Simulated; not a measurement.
# Se3H8Cd2, a composed functional: a self-consistent calculation at fixed positions

Program: an electronic-structure code (development build), plane waves with its own PAW datasets. The cell is a known structure type with other elements put in, at an estimated volume. It was generated, and needn't be a real material.

## Input

Lengths are in Å, energies in eV and positions fractional. Keys for the starting density, mixing and convergence are left out.

```yaml
crystal:
  lattice:
    - [0.0, 6.198674, 0.0]
    - [5.766432, -3.099337, 0.0]
    - [1.757945, 0.0, -4.961522]
  atoms:
    - { symbol: Se, position: [0.261, 0.0, 0.0] }
    - { symbol: Se, position: [0.739, 0.0, 0.0] }
    - { symbol: H, position: [0.082, 0.164, 0.101] }
    - { symbol: H, position: [0.918, 0.836, 0.899] }
    - { symbol: Se, position: [0.0, 0.0, 0.5] }
    - { symbol: H, position: [0.324, 0.182, 0.61] }
    - { symbol: H, position: [0.142, 0.818, 0.39] }
    - { symbol: H, position: [0.676, 0.818, 0.39] }
    - { symbol: H, position: [0.858, 0.182, 0.61] }
    - { symbol: Cd, position: [0.7202, 0.4404, 0.343] }
    - { symbol: Cd, position: [0.2798, 0.5596, 0.657] }
    - { symbol: H, position: [0.601, 0.202, 0.066] }
    - { symbol: H, position: [0.399, 0.798, 0.934] }
kpoints:
  mp_grid: { grid: [4, 4, 4], shift: [0.0, 0.0, 0.0] }
magnetization:
  spin_polarized: false
scf:
  occupations: { method: gaussian, width: 0.094 }
  lower_state_search: "off"
hamiltonian:
  pseudopotentials: { kind: paw }
  xc: { exchange: r2scan, correlation: pbe }
basis:
  ecutwfc: 500
```

## Result

- Free energy: -33085.6696 eV per cell, -2545.0515 eV per atom (its zero depends on the PAW datasets)
- Energy extrapolated to zero smearing: -33085.6614 eV per cell
- Valence electrons: 96
- k-points at the start of the run: 24
- Spin: not polarised

Electrons near each atom are the smooth valence density's integral over a sphere (radii in Å: Se 1.40, H 0.66, Cd 1.40). The spheres may overlap, only waves up to 11 Å⁻¹ are summed, and the values aren't ionic charges.

| Atom | Electrons |
|---|---|
| Se 1 | 14.99 |
| Se 2 | 14.99 |
| H 3 | 0.54 |
| H 4 | 0.54 |
| Se 5 | 15.02 |
| H 6 | 0.55 |
| H 7 | 0.55 |
| H 8 | 0.55 |
| H 9 | 0.55 |
| Cd 10 | 18.55 |
| Cd 11 | 18.55 |
| H 12 | 0.54 |
| H 13 | 0.54 |

Long-wave Fourier components of the smooth valence density, as its integral over the cell times exp(-iG·r), in electrons:

| h k l | d, Å | Re | Im |
|---|---|---|---|
| 0 1 0 | 5.435 | 12.3 | 0.00 |
| 1 0 0 | 5.385 | 5.93 | 0.00 |
| 1 -1 0 | 5.385 | 5.93 | 0.00 |
| 0 0 1 | 4.962 | -4.82 | 0.00 |
| 0 1 1 | 4.486 | 20.4 | 0.00 |
| 1 0 1 | 3.993 | 14.4 | 0.00 |
| 1 -1 -1 | 3.993 | 14.4 | 0.00 |
| 1 0 -1 | 3.381 | -34.2 | 0.00 |
| 1 -1 1 | 3.381 | -34.2 | 0.00 |
| 0 1 -1 | 3.174 | 33.8 | 0.00 |
| 1 1 0 | 3.128 | 24.8 | 0.00 |
| 1 -2 0 | 3.128 | 24.8 | 0.00 |
| 2 -1 0 | 3.099 | 16.6 | 0.00 |
| 1 1 1 | 3.076 | -39.5 | 0.00 |

This state isn't known to be the ground state.
